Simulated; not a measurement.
# Nd2Si2Ru2, PBE +U: a self-consistent calculation at fixed positions

Program: an electronic-structure code (development build), plane waves with its own PAW datasets. The cell is strained, with displaced atoms. It was generated, and needn't be a real material.

## Input

Lengths are in Å, energies in eV and positions fractional. Keys for the starting density, mixing and convergence are left out.

```yaml
crystal:
  lattice:
    - [4.183449, 0.053374, 0.031995]
    - [0.053374, 4.194934, -0.002594]
    - [0.051892, -0.004207, 6.597587]
  atoms:
    - { symbol: Nd, position: [0.259227, 0.26569, 0.678744] }
    - { symbol: Nd, position: [0.743827, 0.75384, 0.319112] }
    - { symbol: Si, position: [0.268878, 0.240502, 0.171531] }
    - { symbol: Si, position: [0.747427, 0.746094, 0.825665] }
    - { symbol: Ru, position: [0.741629, 0.267956, 0.995548] }
    - { symbol: Ru, position: [0.258415, 0.76967, 0.994353] }
kpoints:
  mp_grid: { grid: [4, 4, 3], shift: [0.5, 0.5, 0.0] }
magnetization:
  spin_polarized: true
scf:
  occupations: { method: fermi_dirac }
hamiltonian:
  pseudopotentials: { kind: paw }
  xc: pbe
  hubbard:
    projectors: all-electron-ortho-atomic
    sites:
      - { species: Nd, l: f, u_eff: 6.74 }
      - { species: Ru, l: d, u_eff: 3.46 }
basis:
  ecutwfc: 420
```

## Result

- Free energy: -27687.3338 eV per cell, -4614.5556 eV per atom (its zero depends on the PAW datasets)
- Energy extrapolated to zero smearing: -27687.2735 eV per cell
- Valence electrons: 68
- k-points at the start of the run: 24
- Spin: collinear
- Total spin moment of the cell: about 6.5 μB

Electrons near each atom are the smooth valence density's integral over a sphere (radii in Å: Nd 1.40, Si 1.40, Ru 1.40). The spheres may overlap, only waves up to 11 Å⁻¹ are summed, and the values aren't ionic charges. The spin moments are the program's own, from other spheres that don't overlap.

| Atom | Electrons | Spin moment, μB |
|---|---|---|
| Nd 1 | 11.57 | 3.05 |
| Nd 2 | 11.55 | 3.06 |
| Si 3 | 3.93 | -0.01 |
| Si 4 | 3.98 | -0.01 |
| Ru 5 | 15.70 | -0.03 |
| Ru 6 | 15.69 | -0.02 |

Long-wave Fourier components of the smooth valence density, as its integral over the cell times exp(-iG·r), in electrons:

| h k l | d, Å | Re | Im |
|---|---|---|---|
| 0 0 1 | 6.597 | 21.8 | 0.87 |
| 0 1 0 | 4.194 | -0.47 | 0.03 |
| 1 0 0 | 4.182 | -2.49 | 0.02 |
| 1 0 1 | 3.557 | 10.4 | 0.06 |
| 0 1 -1 | 3.542 | -10.8 | 1.03 |
| 0 1 1 | 3.537 | 11.6 | -0.94 |
| 1 0 -1 | 3.508 | -12.3 | 0.10 |
| 0 0 2 | 3.299 | 10.0 | 1.18 |
| 1 1 0 | 3.000 | 4.26 | -1.40 |
| 1 -1 0 | 2.924 | -4.33 | -1.84 |
| 1 1 1 | 2.741 | 21.1 | -1.83 |
| 1 1 -1 | 2.720 | 22.4 | -3.09 |
| 1 -1 1 | 2.685 | -21.3 | -2.95 |
| 1 -1 -1 | 2.662 | -21.2 | -1.82 |

This state isn't known to be the ground state. An open f shell has many self-consistent states, and a run often ends in a higher one.
